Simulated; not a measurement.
# NaHO2, r2SCAN: a self-consistent calculation at fixed positions

Program: an electronic-structure code (development build), plane waves with its own PAW datasets. The cell is a known structure type with other elements put in, at an estimated volume. It was generated, and needn't be a real material.

## Input

Lengths are in Å, energies in eV and positions fractional. Keys for the starting density, mixing and convergence are left out.

```yaml
crystal:
  lattice:
    - [1.144559, -3.142076, 0.0]
    - [0.0, 1.779494, -2.831263]
    - [3.740599, 3.142076, 0.0]
  atoms:
    - { symbol: Na, position: [0.0, 0.0, 0.0] }
    - { symbol: H, position: [0.5, 0.5, 0.5] }
    - { symbol: O, position: [0.41, 0.59, 0.23] }
    - { symbol: O, position: [0.59, 0.41, 0.77] }
kpoints:
  mp_grid: { grid: [6, 6, 4], shift: [0.5, 0.5, 0.0] }
magnetization:
  spin_polarized: false
scf:
  occupations: { method: fermi_dirac, width: 0.0296 }
  lower_state_search: "off"
hamiltonian:
  pseudopotentials: { kind: paw }
  xc: r2scan
basis:
  ecutwfc: 500
```

## Result

- Free energy: -2637.0352 eV per cell, -659.2588 eV per atom (its zero depends on the PAW datasets)
- Energy extrapolated to zero smearing: -2637.0240 eV per cell
- Valence electrons: 22
- k-points at the start of the run: 45
- Spin: not polarised

Electrons near each atom are the smooth valence density's integral over a sphere (radii in Å: Na 1.40, H 0.66, O 0.95). The spheres may overlap, only waves up to 11 Å⁻¹ are summed, and the values aren't ionic charges.

| Atom | Electrons |
|---|---|
| Na 1 | 8.80 |
| H 2 | 0.80 |
| O 3 | 5.46 |
| O 4 | 5.46 |

Long-wave Fourier components of the smooth valence density, as its integral over the cell times exp(-iG·r), in electrons:

| h k l | d, Å | Re | Im |
|---|---|---|---|
| 0 0 1 | 4.487 | 8.28 | 0.00 |
| 0 1 0 | 2.831 | -1.05 | 0.00 |
| 1 0 0 | 2.831 | -1.05 | 0.00 |
| 1 -1 -1 | 2.831 | -1.05 | 0.00 |
| 1 0 -1 | 2.660 | 10.2 | 0.00 |
| 0 1 1 | 2.660 | 10.2 | 0.00 |
| 1 -1 0 | 2.660 | 10.2 | 0.00 |
| 0 0 2 | 2.244 | -0.55 | 0.00 |
| 0 1 -1 | 2.195 | 1.84 | 0.00 |
| 1 0 1 | 2.195 | 1.84 | 0.00 |
| 1 -1 -2 | 2.195 | 1.84 | 0.00 |
| 0 1 2 | 1.972 | 10.5 | 0.00 |
| 1 0 -2 | 1.972 | 10.5 | 0.00 |
| 1 -1 1 | 1.972 | 10.5 | 0.00 |

This state isn't known to be the ground state.
